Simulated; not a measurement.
# Pd3RhC4, HSE06: a self-consistent calculation at fixed positions

Program: an electronic-structure code (development build), plane waves with its own PAW datasets. The cell is a known structure type with other elements put in, then strained and with its atoms displaced. It was generated, and needn't be a real material.

## Input

Lengths are in Å, energies in eV and positions fractional. Keys for the starting density, mixing and convergence are left out.

```yaml
crystal:
  lattice:
    - [-0.015524, 4.3338, -0.004112]
    - [3.150898, -0.011531, -0.084288]
    - [1.724212, 2.166806, -5.894426]
  atoms:
    - { symbol: Pd, position: [0.534313, 0.992872, 0.981507] }
    - { symbol: Pd, position: [0.1869, 0.181993, 0.634699] }
    - { symbol: Pd, position: [0.813774, 0.817629, 0.372349] }
    - { symbol: Rh, position: [0.015678, 0.505245, 0.007776] }
    - { symbol: C, position: [0.525933, 0.356454, 0.272923] }
    - { symbol: C, position: [0.212568, 0.389002, 0.238893] }
    - { symbol: C, position: [0.490564, 0.64403, 0.752411] }
    - { symbol: C, position: [0.809981, 0.656018, 0.735112] }
kpoints:
  mp_grid: { grid: [3, 5, 2], shift: [0, 0, 0] }
magnetization:
  spin_polarized: false
scf:
  occupations: { method: fermi_dirac }
hamiltonian:
  pseudopotentials: { kind: paw }
  xc: hse06
basis:
  ecutwfc: 420
```

## Result

The hybrid ran on the mesh above. Its free energy and density were then corrected to a 5×6×3 mesh, by adding the change that a PBE run showed between the two meshes.

- Free energy: -28326.5432 eV per cell, -3540.8179 eV per atom (its zero depends on the PAW datasets)
- Valence electrons: 87
- k-points at the start of the run: 16
- Spin: not polarised

Electrons near each atom are the smooth valence density's integral over a sphere (radii in Å: Pd 1.40, Rh 1.40, C 1.06). The spheres may overlap, only waves up to 11 Å⁻¹ are summed, and the values aren't ionic charges.

| Atom | Electrons |
|---|---|
| Pd 1 | 17.86 |
| Pd 2 | 17.61 |
| Pd 3 | 17.63 |
| Rh 4 | 17.06 |
| C 5 | 4.03 |
| C 6 | 4.15 |
| C 7 | 4.28 |
| C 8 | 4.30 |

Long-wave Fourier components of the smooth valence density, as its integral over the cell times exp(-iG·r), in electrons:

| h k l | d, Å | Re | Im |
|---|---|---|---|
| 0 0 1 | 5.844 | 8.58 | 1.62 |
| 1 0 1 | 4.066 | 6.05 | -1.03 |
| 1 0 0 | 4.061 | 6.22 | 1.85 |
| 0 1 1 | 3.081 | 3.14 | 3.07 |
| 0 1 0 | 2.999 | 4.80 | 1.35 |
| 0 0 2 | 2.922 | 11.1 | 1.65 |
| 1 0 2 | 2.901 | -19.6 | -2.31 |
| 1 0 -1 | 2.894 | -17.6 | 2.10 |
| 1 -1 0 | 2.556 | 5.08 | 3.18 |
| 1 1 1 | 2.538 | 5.00 | 1.21 |
| 0 1 2 | 2.515 | -12.9 | 4.33 |
| 0 1 -1 | 2.387 | -11.7 | -1.55 |
| 1 -1 -1 | 2.378 | -30.3 | 3.42 |
| 1 1 2 | 2.366 | -29.6 | 2.36 |

This state isn't known to be the ground state.
